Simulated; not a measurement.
# TbS2Rb, PBE0: a self-consistent calculation at fixed positions

Program: an electronic-structure code (development build), plane waves with its own PAW datasets. The cell is strained, with displaced atoms. It was generated, and needn't be a real material.

## Input

Lengths are in Å, energies in eV and positions fractional. Keys for the starting density, mixing and convergence are left out.

```yaml
crystal:
  lattice:
    - [1.949246, 3.655088, 0.035534]
    - [-2.053903, 3.715511, 0.027878]
    - [-2.004708, 1.32706, 7.8907]
  atoms:
    - { symbol: Tb, position: [0.472016, 0.002803, 0.491111], spin: 6.0 }
    - { symbol: S, position: [0.269402, 0.467737, 0.725275], spin: 0.0 }
    - { symbol: S, position: [0.705559, 0.515544, 0.311139], spin: 0.0 }
    - { symbol: Rb, position: [0.013797, 0.026251, 0.988134], spin: 0.0 }
kpoints:
  mp_grid: { grid: [3, 3, 1], shift: [0, 0, 0] }
magnetization:
  spin_polarized: true
scf:
  occupations: { method: cold, width: 0.0365 }
hamiltonian:
  pseudopotentials: { kind: paw }
  xc: pbe0
basis:
  ecutwfc: 420
```

## Result

The hybrid ran on the mesh above. Its free energy and density were then corrected to a 5×5×3 mesh, by adding the change that a PBE run showed between the two meshes.

- Free energy: -15026.4402 eV per cell, -3756.6100 eV per atom (its zero depends on the PAW datasets)
- Valence electrons: 40
- k-points at the start of the run: 5
- Spin: collinear
- Total spin moment of the cell: about 6.0 μB

Electrons near each atom are the smooth valence density's integral over a sphere (radii in Å: Tb 1.40, S 1.32, Rb 1.40). The spheres may overlap, only waves up to 11 Å⁻¹ are summed, and the values aren't ionic charges. The spin moments are the program's own, from other spheres that don't overlap.

| Atom | Electrons | Spin moment, μB |
|---|---|---|
| Tb 1 | 16.50 | 5.98 |
| S 2 | 5.32 | -0.02 |
| S 3 | 5.41 | -0.02 |
| Rb 4 | 7.49 | 0.00 |

Long-wave Fourier components of the smooth valence density, as its integral over the cell times exp(-iG·r), in electrons:

| h k l | d, Å | Re | Im |
|---|---|---|---|
| 0 0 1 | 7.883 | -12.3 | 0.03 |
| 0 0 2 | 3.942 | 12.4 | 3.84 |
| 1 1 0 | 3.630 | -7.44 | -3.29 |
| 1 1 1 | 3.534 | 10.7 | 1.72 |
| 0 1 1 | 3.523 | -4.85 | -1.12 |
| 1 0 0 | 3.443 | -8.80 | -2.72 |
| 0 1 0 | 3.405 | 10.7 | -1.34 |
| 1 0 -1 | 3.323 | 11.3 | -0.37 |
| 1 1 -1 | 3.102 | 21.1 | 1.15 |
| 0 1 2 | 3.057 | 20.0 | 0.22 |
| 1 0 1 | 3.011 | 20.8 | 2.36 |
| 1 1 2 | 2.931 | -4.35 | -3.68 |
| 0 1 -1 | 2.838 | -6.57 | 0.00 |
| 1 0 -2 | 2.784 | -4.14 | -0.61 |

This state isn't known to be the ground state. A hybrid can settle in a wrong state on a partly filled d or f shell, so these values are doubtful.
